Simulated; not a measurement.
# EuCl2, r2SCAN +U with spin-orbit coupling: a self-consistent calculation at fixed positions

Program: an electronic-structure code (development build), plane waves with its own PAW datasets. The cell is a known structure type with other elements put in, at an estimated volume. It was generated, and needn't be a real material.

## Input

Lengths are in Å, energies in eV and positions fractional. Keys for the starting density, mixing and convergence are left out.

```yaml
crystal:
  lattice:
    - [0.0, 3.49763554, 3.49763554]
    - [3.49763554, 0.0, 3.49763554]
    - [3.49763554, 3.49763554, 0.0]
  atoms:
    - { symbol: Eu, position: [0.0, 0.0, 0.0] }
    - { symbol: Cl, position: [0.25, 0.25, 0.25] }
    - { symbol: Cl, position: [0.75, 0.75, 0.75] }
kpoints:
  mp_grid: { grid: [5, 5, 5], shift: [0.0, 0.0, 0.0] }
magnetization:
  noncollinear: true
  spin_orbit: true
scf:
  occupations: { method: fermi_dirac, width: 0.013 }
hamiltonian:
  pseudopotentials: { kind: paw_fr }
  xc: r2scan
  hubbard:
    projectors: all-electron-ortho-atomic
    sites: [{ species: Eu, l: f, u_eff: 4.34 }]
basis:
  ecutwfc: 500
```

## Result

- Free energy: -10927.6573 eV per cell, -3642.5524 eV per atom (its zero depends on the PAW datasets)
- Energy extrapolated to zero smearing: -10927.6517 eV per cell
- Valence electrons: 31
- k-points at the start of the run: 63 (the crystal's symmetry wasn't imposed)
- Spin: spinor wavefunctions, with every site's spin moment under 0.01 μB

Electrons near each atom are the smooth valence density's integral over a sphere (radii in Å: Eu 1.40, Cl 1.28). The spheres may overlap, only waves up to 11 Å⁻¹ are summed, and the values aren't ionic charges.

| Atom | Electrons |
|---|---|
| Eu 1 | 14.73 |
| Cl 2 | 6.27 |
| Cl 3 | 6.27 |

Eigenvalues of the Hubbard occupation matrices (spin and orbital together):

- Eu 1 4f: 0.00 0.00 0.00 0.00 0.00 0.00 0.48 0.48 1.00 1.00 1.00 1.00 1.00 1.00

Long-wave Fourier components of the smooth valence density, as the integral over the cell of the density times exp(-iG·r), in electrons:

| h k l | d, Å | Re | Im |
|---|---|---|---|
| 0 0 1 | 4.039 | 12.0 | 0.00 |
| 0 1 0 | 4.039 | 12.0 | 0.00 |
| 1 0 0 | 4.039 | 12.0 | 0.00 |
| 1 1 1 | 4.039 | 12.0 | 0.00 |
| 0 1 1 | 3.498 | 2.39 | 0.00 |
| 1 0 1 | 3.498 | 2.39 | 0.00 |
| 1 1 0 | 3.498 | 2.39 | 0.00 |
| 0 1 -1 | 2.473 | 13.2 | 0.00 |
| 1 0 -1 | 2.473 | 13.2 | 0.00 |
| 1 1 2 | 2.473 | 13.2 | 0.00 |
| 1 2 1 | 2.473 | 13.2 | 0.00 |
| 1 -1 0 | 2.473 | 13.2 | 0.00 |
| 2 1 1 | 2.473 | 13.2 | 0.00 |
| 0 1 2 | 2.109 | 6.61 | 0.00 |

A later search on this cell and these settings reached a lower state, so the state above isn't the ground state.
